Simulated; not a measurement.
# K4O6Se2, PBE with spin-orbit coupling: a self-consistent calculation at fixed positions

Program: an electronic-structure code (development build), plane waves with its own PAW datasets. The cell is a known structure type with other elements put in, at an estimated volume. It was generated, and needn't be a real material.

## Input

Lengths are in Å, energies in eV and positions fractional. Keys for the starting density, mixing and convergence are left out.

```yaml
crystal:
  lattice:
    - [3.054309, 5.290215, 0.0]
    - [-3.054309, 5.290215, 0.0]
    - [0.0, 0.0, 6.877181]
  atoms:
    - { symbol: K, position: [0.0, 0.0, 0.0] }
    - { symbol: O, position: [0.269, 0.1126, 0.2595] }
    - { symbol: O, position: [0.6184, 0.269, 0.2595] }
    - { symbol: O, position: [0.1126, 0.6184, 0.2595] }
    - { symbol: O, position: [0.731, 0.8874, 0.7405] }
    - { symbol: O, position: [0.3816, 0.731, 0.7405] }
    - { symbol: O, position: [0.8874, 0.3816, 0.7405] }
    - { symbol: K, position: [0.3333, 0.3334, 0.6246] }
    - { symbol: K, position: [0.6667, 0.6666, 0.3754] }
    - { symbol: Se, position: [0.3333, 0.3334, 0.14428] }
    - { symbol: Se, position: [0.6667, 0.6666, 0.85572] }
    - { symbol: K, position: [0.0, 0.0, 0.5] }
kpoints:
  mp_grid: { grid: [4, 4, 3], shift: [0.0, 0.0, 0.5] }
magnetization:
  noncollinear: true
  spin_orbit: true
scf:
  occupations: { method: cold, width: 0.0426 }
hamiltonian:
  pseudopotentials: { kind: paw_fr }
  xc: pbe
basis:
  ecutwfc: 420
```

## Result

- Free energy: -20496.9358 eV per cell, -1708.0780 eV per atom (its zero depends on the PAW datasets)
- Energy extrapolated to zero smearing: -20496.9358 eV per cell
- Valence electrons: 104
- k-points at the start of the run: 26
- Spin: spinor wavefunctions, with every site's spin moment under 0.01 μB

Electrons near each atom are the smooth valence density's integral over a sphere (radii in Å: K 1.40, O 0.95, Se 1.40). The spheres may overlap, only waves up to 11 Å⁻¹ are summed, and the values aren't ionic charges.

| Atom | Electrons |
|---|---|
| K 1 | 7.91 |
| O 2 | 5.67 |
| O 3 | 5.67 |
| O 4 | 5.67 |
| O 5 | 5.67 |
| O 6 | 5.67 |
| O 7 | 5.67 |
| K 8 | 7.86 |
| K 9 | 7.86 |
| Se 10 | 16.21 |
| Se 11 | 16.21 |
| K 12 | 7.90 |

Long-wave Fourier components of the smooth valence density, as the integral over the cell of the density times exp(-iG·r), in electrons:

| h k l | d, Å | Re | Im |
|---|---|---|---|
| 0 0 1 | 6.877 | 4.74 | 0.00 |
| 0 1 0 | 5.290 | -7.47 | 0.00 |
| 1 0 0 | 5.290 | -7.45 | 0.00 |
| 1 1 0 | 5.290 | -7.45 | 0.00 |
| 0 1 1 | 4.193 | -22.5 | 0.00 |
| 0 1 -1 | 4.193 | 16.3 | 0.00 |
| 1 0 1 | 4.193 | -22.5 | 0.00 |
| 1 0 -1 | 4.193 | 16.3 | 0.00 |
| 1 1 1 | 4.193 | 16.3 | 0.00 |
| 1 1 -1 | 4.193 | -22.5 | 0.00 |
| 0 0 2 | 3.439 | -23.1 | 0.00 |
| 1 -1 0 | 3.054 | 32.7 | 0.00 |
| 1 2 0 | 3.054 | 32.7 | 0.00 |
| 2 1 0 | 3.054 | 32.7 | 0.00 |

This state isn't known to be the ground state.
